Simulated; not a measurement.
# H2Mg2Sr, RPBE: a self-consistent calculation at fixed positions

Program: an electronic-structure code (development build), plane waves with its own PAW datasets. The cell is a known structure type with other elements put in, at an estimated volume. It was generated, and needn't be a real material.

## Input

Lengths are in Å, energies in eV and positions fractional. Keys for the starting density, mixing and convergence are left out.

```yaml
crystal:
  lattice:
    - [2.308664, 3.998719, 0.0]
    - [-2.308664, 3.998719, 0.0]
    - [0.0, 0.0, 4.817416]
  atoms:
    - { symbol: H, position: [0.3333, 0.3334, 0.0976] }
    - { symbol: H, position: [0.6667, 0.6666, 0.9024] }
    - { symbol: Mg, position: [0.3333, 0.3334, 0.4589] }
    - { symbol: Mg, position: [0.6667, 0.6666, 0.5411] }
    - { symbol: Sr, position: [0.0, 0.0, 0.0] }
kpoints:
  mp_grid: { grid: [5, 5, 4], shift: [0.0, 0.0, 0.0] }
magnetization:
  spin_polarized: false
scf:
  occupations: { method: fermi_dirac }
  lower_state_search: "off"
hamiltonian:
  pseudopotentials: { kind: paw }
  xc: rpbe
basis:
  ecutwfc: 420
```

## Result

- Free energy: -7435.7809 eV per cell, -1487.1562 eV per atom (its zero depends on the PAW datasets)
- Energy extrapolated to zero smearing: -7435.7458 eV per cell
- Valence electrons: 32
- k-points at the start of the run: 33
- Spin: not polarised

Electrons near each atom are the smooth valence density's integral over a sphere (radii in Å: H 0.66, Mg 1.40, Sr 1.40). The spheres may overlap, only waves up to 11 Å⁻¹ are summed, and the values aren't ionic charges.

| Atom | Electrons |
|---|---|
| H 1 | 0.67 |
| H 2 | 0.67 |
| Mg 3 | 9.14 |
| Mg 4 | 9.14 |
| Sr 5 | 8.00 |

Long-wave Fourier components of the smooth valence density, as its integral over the cell times exp(-iG·r), in electrons:

| h k l | d, Å | Re | Im |
|---|---|---|---|
| 0 0 1 | 4.817 | -7.89 | 0.00 |
| 0 1 0 | 3.999 | -2.70 | 0.00 |
| 1 0 0 | 3.999 | -2.69 | 0.00 |
| 1 1 0 | 3.999 | -2.69 | 0.00 |
| 0 1 1 | 3.077 | 7.00 | 0.00 |
| 0 1 -1 | 3.077 | 14.9 | 0.00 |
| 1 0 1 | 3.077 | 6.99 | 0.00 |
| 1 0 -1 | 3.077 | 14.9 | 0.00 |
| 1 1 1 | 3.077 | 14.9 | 0.00 |
| 1 1 -1 | 3.077 | 6.99 | 0.00 |
| 0 0 2 | 2.409 | 15.0 | 0.00 |
| 1 2 0 | 2.309 | 16.9 | 0.00 |
| 1 -1 0 | 2.309 | 16.9 | 0.00 |
| 2 1 0 | 2.309 | 16.9 | 0.00 |

This state isn't known to be the ground state.
